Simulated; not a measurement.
# P2Cu2Li, a composed functional: a self-consistent calculation at fixed positions

Program: an electronic-structure code (development build), plane waves with its own PAW datasets. The cell matches entry 2107157 of the Crystallography Open Database, at 1.019 times its volume per atom.

## Input

Lengths are in Å, energies in eV and positions fractional. Keys for the starting density, mixing and convergence are left out.

```yaml
crystal:
  lattice:
    - [0.0, 3.911391, 0.0]
    - [3.911391, 0.0, 0.0]
    - [1.955696, 1.955696, -4.804963]
  atoms:
    - { symbol: P, position: [0.388, 0.388, 0.224] }
    - { symbol: P, position: [0.612, 0.612, 0.776] }
    - { symbol: Cu, position: [0.75, 0.25, 0.5] }
    - { symbol: Cu, position: [0.25, 0.75, 0.5] }
    - { symbol: Li, position: [0.0, 0.0, 0.0] }
kpoints:
  mp_grid: { grid: [3, 3, 2], shift: [0, 0, 0] }
magnetization:
  spin_polarized: false
scf:
  occupations: { method: fermi_dirac, width: 0.0868 }
hamiltonian:
  pseudopotentials: { kind: paw }
  xc:
    exchange: pbe
    correlation: pbe
    exx: [{ coeff: 0.178, omega: 0.956 }, { coeff: 0.05 }]
basis:
  ecutwfc: 420
```

## Result

The hybrid ran on the mesh above. Its free energy and density were then corrected to a 5×5×4 mesh, by adding the change that a PBE run showed between the two meshes.

- Free energy: -14967.2609 eV per cell, -2993.4522 eV per atom (its zero depends on the PAW datasets)
- Valence electrons: 51
- k-points at the start of the run: 8
- Spin: not polarised

Electrons near each atom are the smooth valence density's integral over a sphere (radii in Å: P 1.39, Cu 1.40, Li 1.40). The spheres may overlap, only waves up to 11 Å⁻¹ are summed, and the values aren't ionic charges.

| Atom | Electrons |
|---|---|
| P 1 | 4.82 |
| P 2 | 4.82 |
| Cu 3 | 18.85 |
| Cu 4 | 18.85 |
| Li 5 | 2.53 |

Long-wave Fourier components of the smooth valence density, as its integral over the cell times exp(-iG·r), in electrons:

| h k l | d, Å | Re | Im |
|---|---|---|---|
| 0 0 1 | 4.805 | -30.5 | 0.00 |
| 0 1 0 | 3.623 | -1.77 | 0.00 |
| 0 1 1 | 3.623 | -1.77 | 0.00 |
| 1 0 0 | 3.623 | -1.77 | 0.00 |
| 1 0 1 | 3.623 | -1.77 | 0.00 |
| 1 1 1 | 2.766 | -23.5 | 0.00 |
| 1 -1 0 | 2.766 | -23.5 | 0.00 |
| 0 1 2 | 2.478 | 2.71 | 0.00 |
| 1 0 2 | 2.478 | 2.71 | 0.00 |
| 0 1 -1 | 2.478 | 2.71 | 0.00 |
| 1 0 -1 | 2.478 | 2.71 | 0.00 |
| 0 0 2 | 2.402 | 25.6 | 0.00 |
| 1 1 0 | 2.397 | 27.8 | 0.00 |
| 1 1 2 | 2.397 | 27.8 | 0.00 |

This state isn't known to be the ground state.
